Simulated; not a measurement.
# Pb2O7N2F2, r2SCAN: a self-consistent calculation at fixed positions

Program: an electronic-structure code (development build), plane waves with its own PAW datasets. The cell is strained, with displaced atoms. It was generated, and needn't be a real material.

## Input

Lengths are in Å, energies in eV and positions fractional. Keys for the starting density, mixing and convergence are left out.

```yaml
crystal:
  lattice:
    - [-5.295489, -0.030453, -0.016183]
    - [0.015362, -0.002602, 5.019258]
    - [0.052022, 7.648224, 2.505638]
  atoms:
    - { symbol: Pb, position: [0.995819, 0.107165, 0.758387] }
    - { symbol: Pb, position: [0.998521, 0.874463, 0.244769] }
    - { symbol: O, position: [0.499743, 0.28473, 0.763909] }
    - { symbol: O, position: [0.497206, 0.057032, 0.238823] }
    - { symbol: O, position: [0.289286, 0.67698, 0.624212] }
    - { symbol: O, position: [0.708764, 0.300235, 0.377605] }
    - { symbol: O, position: [0.709893, 0.669125, 0.634795] }
    - { symbol: O, position: [0.287636, 0.297945, 0.371975] }
    - { symbol: "N", position: [0.505706, 0.558266, 0.67765] }
    - { symbol: "N", position: [0.506422, 0.225654, 0.32382] }
    - { symbol: F, position: [0.745702, 0.76983, 0.001069] }
    - { symbol: F, position: [0.253849, 0.77596, 0.999659] }
    - { symbol: O, position: [0.999209, 0.277657, 0.997037] }
kpoints:
  mp_grid: { grid: [4, 4, 3], shift: [0.0, 0.0, 0.0] }
magnetization:
  spin_polarized: false
scf:
  occupations: { method: methfessel_paxton, width: 0.0428 }
  lower_state_search: "off"
hamiltonian:
  pseudopotentials: { kind: paw }
  xc: r2scan
basis:
  ecutwfc: 500
```

## Result

- Free energy: -30194.4386 eV per cell, -2322.6491 eV per atom (its zero depends on the PAW datasets)
- Energy extrapolated to zero smearing: -30194.4386 eV per cell
- Valence electrons: 94
- k-points at the start of the run: 26
- Spin: not polarised

Electrons near each atom are the smooth valence density's integral over a sphere (radii in Å: Pb 1.40, O 0.95, N 1.02, F 0.96). The spheres may overlap, only waves up to 11 Å⁻¹ are summed, and the values aren't ionic charges.

| Atom | Electrons |
|---|---|
| Pb 1 | 11.69 |
| Pb 2 | 11.69 |
| O 3 | 5.78 |
| O 4 | 5.97 |
| O 5 | 5.85 |
| O 6 | 5.96 |
| O 7 | 6.03 |
| O 8 | 5.82 |
| N 9 | 6.44 |
| N 10 | 6.57 |
| F 11 | 6.57 |
| F 12 | 6.57 |
| O 13 | 5.33 |

Long-wave Fourier components of the smooth valence density, as its integral over the cell times exp(-iG·r), in electrons:

| h k l | d, Å | Re | Im |
|---|---|---|---|
| 0 0 1 | 7.649 | 1.46 | 0.30 |
| 1 0 0 | 5.295 | 2.47 | 0.52 |
| 0 1 0 | 4.771 | 8.84 | -1.90 |
| 0 1 1 | 4.768 | 7.29 | -1.84 |
| 1 0 -1 | 4.378 | 12.3 | 0.08 |
| 1 0 1 | 4.330 | 11.1 | 0.09 |
| 0 0 2 | 3.825 | -15.4 | 0.73 |
| 0 1 -1 | 3.579 | 9.89 | 17.3 |
| 0 1 2 | 3.575 | 9.47 | 17.1 |
| 1 -1 -1 | 3.560 | 12.9 | -3.87 |
| 1 -1 0 | 3.548 | 12.6 | -4.69 |
| 1 1 0 | 3.540 | 12.9 | 3.89 |
| 1 1 1 | 3.527 | 12.3 | 4.05 |
| 1 0 -2 | 3.118 | 1.28 | -0.89 |

This state isn't known to be the ground state.
